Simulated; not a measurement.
# NdNi5, PBE: a self-consistent calculation at fixed positions

Program: an electronic-structure code (development build), plane waves with its own PAW datasets. The cell matches entry 1539222 of the Crystallography Open Database, at 0.992 times its volume per atom.

## Input

Lengths are in Å, energies in eV and positions fractional. Keys for the starting density, mixing and convergence are left out.

```yaml
crystal:
  lattice:
    - [4.91343409, 0.0, 0.0]
    - [-2.45671704, 4.2551576, 0.0]
    - [0.0, 0.0, 3.94690594]
  atoms:
    - { symbol: Nd, position: [0.0, 0.0, 0.0] }
    - { symbol: Ni, position: [0.5, 0.0, 0.5] }
    - { symbol: Ni, position: [0.5, 0.5, 0.5] }
    - { symbol: Ni, position: [0.0, 0.5, 0.5] }
    - { symbol: Ni, position: [0.3333, 0.6667, 0.0] }
    - { symbol: Ni, position: [0.6666, 0.3333, 0.0] }
kpoints:
  mp_grid: { grid: [4, 4, 5], shift: [0.0, 0.0, 0.0] }
magnetization:
  spin_polarized: true
scf:
  occupations: { method: gaussian, width: 0.1386 }
hamiltonian:
  pseudopotentials: { kind: paw }
  xc: pbe
basis:
  ecutwfc: 420
```

## Result

- Free energy: -36531.2004 eV per cell, -6088.5334 eV per atom (its zero depends on the PAW datasets)
- Energy extrapolated to zero smearing: -36531.1665 eV per cell
- Valence electrons: 104
- k-points at the start of the run: 42 (the crystal's symmetry wasn't imposed)
- Spin: collinear
- Total spin moment of the cell: about 1.5 μB

Electrons near each atom are the smooth valence density's integral over a sphere (radii in Å: Nd 1.40, Ni 1.38). The spheres may overlap, only waves up to 11 Å⁻¹ are summed, and the values aren't ionic charges. The spin moments are the program's own, from other spheres that don't overlap.

| Atom | Electrons | Spin moment, μB |
|---|---|---|
| Nd 1 | 11.66 | 3.07 |
| Ni 2 | 17.91 | -0.40 |
| Ni 3 | 17.91 | -0.40 |
| Ni 4 | 17.91 | -0.40 |
| Ni 5 | 17.92 | -0.36 |
| Ni 6 | 17.92 | -0.36 |

Long-wave Fourier components of the smooth valence density, as its integral over the cell times exp(-iG·r), in electrons:

| h k l | d, Å | Re | Im |
|---|---|---|---|
| 1 0 0 | 4.255 | -21.8 | 0.00 |
| 1 -1 0 | 4.255 | -21.8 | 0.00 |
| 0 1 0 | 4.255 | -21.8 | 0.00 |
| 0 0 1 | 3.947 | -6.37 | 0.00 |
| 1 0 1 | 2.894 | 6.26 | 0.00 |
| 1 0 -1 | 2.894 | 6.25 | 0.00 |
| 1 -1 1 | 2.894 | 6.26 | 0.00 |
| 1 -1 -1 | 2.894 | 6.25 | 0.00 |
| 0 1 1 | 2.894 | 6.26 | 0.00 |
| 0 1 -1 | 2.894 | 6.26 | 0.00 |
| 2 -1 0 | 2.457 | 16.9 | 0.02 |
| 1 1 0 | 2.457 | 16.9 | 0.01 |
| 1 -2 0 | 2.457 | 16.9 | 0.01 |
| 2 0 0 | 2.128 | 25.6 | -0.01 |

This state isn't known to be the ground state. An open f shell has many self-consistent states, and a run often ends in a higher one.
